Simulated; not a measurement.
# CdBa, r2SCAN +U: a self-consistent calculation at fixed positions

Program: an electronic-structure code (development build), plane waves with its own PAW datasets. The cell is a known structure type with other elements put in, at an estimated volume. It was generated, and needn't be a real material.

## Input

Lengths are in Å, energies in eV and positions fractional. Keys for the starting density, mixing and convergence are left out.

```yaml
crystal:
  lattice:
    - [0.0, 3.070034, 3.070034]
    - [3.070034, 0.0, 3.070034]
    - [3.070034, 3.070034, 0.0]
  atoms:
    - { symbol: Cd, position: [0.5, 0.5, 0.5] }
    - { symbol: Ba, position: [0.0, 0.0, 0.0] }
kpoints:
  mp_grid: { grid: [5, 5, 5], shift: [0.0, 0.0, 0.0] }
magnetization:
  spin_polarized: false
scf:
  occupations: { method: fermi_dirac }
  lower_state_search: "off"
hamiltonian:
  pseudopotentials: { kind: paw }
  xc: r2scan
  hubbard:
    projectors: all-electron-ortho-atomic
    sites: [{ species: Cd, l: d, u_eff: 6.1 }]
basis:
  ecutwfc: 500
```

## Result

- Free energy: -14231.4069 eV per cell, -7115.7035 eV per atom (its zero depends on the PAW datasets)
- Energy extrapolated to zero smearing: -14231.3621 eV per cell
- Valence electrons: 30
- k-points at the start of the run: 10
- Spin: not polarised

Electrons near each atom are the smooth valence density's integral over a sphere (radii in Å: Cd 1.40, Ba 1.40). The spheres may overlap, only waves up to 11 Å⁻¹ are summed, and the values aren't ionic charges.

| Atom | Electrons |
|---|---|
| Cd 1 | 18.97 |
| Ba 2 | 7.52 |

Eigenvalues of the Hubbard occupation matrices (for one spin):

- Cd 1 4d: 1.00 1.00 1.00 1.00 1.00

Long-wave Fourier components of the smooth valence density, as its integral over the cell times exp(-iG·r), in electrons:

| h k l | d, Å | Re | Im |
|---|---|---|---|
| 0 0 1 | 3.545 | -10.4 | 0.00 |
| 0 1 0 | 3.545 | -10.4 | 0.00 |
| 1 0 0 | 3.545 | -10.4 | 0.00 |
| 1 1 1 | 3.545 | -10.4 | 0.00 |
| 0 1 1 | 3.070 | 17.2 | 0.00 |
| 1 0 1 | 3.070 | 17.2 | 0.00 |
| 1 1 0 | 3.070 | 17.2 | 0.00 |
| 0 1 -1 | 2.171 | 11.6 | 0.00 |
| 1 0 -1 | 2.171 | 11.6 | 0.00 |
| 1 1 2 | 2.171 | 11.6 | 0.00 |
| 1 2 1 | 2.171 | 11.6 | 0.00 |
| 1 -1 0 | 2.171 | 11.6 | 0.00 |
| 2 1 1 | 2.171 | 11.6 | 0.00 |
| 0 1 2 | 1.851 | -7.74 | 0.00 |

This state isn't known to be the ground state.
